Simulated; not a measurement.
# SbTe2I2, revPBE0: a self-consistent calculation at fixed positions

Program: an electronic-structure code (development build), plane waves with its own PAW datasets. The cell is a known structure type with other elements put in, then strained and with its atoms displaced. It was generated, and needn't be a real material.

## Input

Lengths are in Å, energies in eV and positions fractional. Keys for the starting density, mixing and convergence are left out.

```yaml
crystal:
  lattice:
    - [2.313483, 4.068043, 0.154033]
    - [-2.302866, 4.061914, 0.050953]
    - [-2.055604, 1.639877, 11.515661]
  atoms:
    - { symbol: Sb, position: [0.9529, 0.012385, 0.993408] }
    - { symbol: Te, position: [0.382516, 0.215913, 0.151711] }
    - { symbol: Te, position: [0.572226, 0.699463, 0.839865] }
    - { symbol: I, position: [0.822712, 0.446014, 0.318603] }
    - { symbol: I, position: [0.180973, 0.550112, 0.65708] }
kpoints:
  mp_grid: { grid: [3, 3, 1], shift: [0, 0, 0] }
magnetization:
  spin_polarized: false
scf:
  occupations: { method: fermi_dirac }
hamiltonian:
  pseudopotentials: { kind: paw }
  xc: revpbe0
basis:
  ecutwfc: 420
```

## Result

The hybrid ran on the mesh above. Its free energy and density were then corrected to a 5×5×2 mesh, by adding the change that a revPBE run showed between the two meshes.

- Free energy: -35510.6331 eV per cell, -7102.1266 eV per atom (its zero depends on the PAW datasets)
- Valence electrons: 81
- k-points at the start of the run: 5
- Spin: not polarised

Electrons near each atom are the smooth valence density's integral over a sphere (radii in Å: Sb 1.40, Te 1.40, I 1.40). The spheres may overlap, only waves up to 11 Å⁻¹ are summed, and the values aren't ionic charges.

| Atom | Electrons |
|---|---|
| Sb 1 | 12.82 |
| Te 2 | 13.86 |
| Te 3 | 13.83 |
| I 4 | 15.00 |
| I 5 | 15.00 |

Long-wave Fourier components of the smooth valence density, as its integral over the cell times exp(-iG·r), in electrons:

| h k l | d, Å | Re | Im |
|---|---|---|---|
| 0 0 1 | 11.514 | 15.4 | -0.14 |
| 0 0 2 | 5.757 | -12.7 | -1.90 |
| 1 0 0 | 4.015 | 2.20 | 0.29 |
| 1 1 0 | 4.010 | -3.41 | -2.28 |
| 1 1 1 | 3.998 | -0.93 | 5.20 |
| 0 1 1 | 3.977 | -3.65 | -5.62 |
| 0 1 0 | 3.917 | -13.8 | -1.42 |
| 1 0 -1 | 3.856 | -14.0 | 4.75 |
| 0 0 3 | 3.838 | 12.1 | 5.10 |
| 1 0 1 | 3.730 | 3.32 | 0.90 |
| 0 1 2 | 3.618 | 9.36 | -3.06 |
| 1 1 -1 | 3.606 | 11.5 | -7.86 |
| 1 1 2 | 3.580 | 48.8 | 15.4 |
| 0 1 -1 | 3.488 | 42.8 | 1.72 |

This state isn't known to be the ground state.
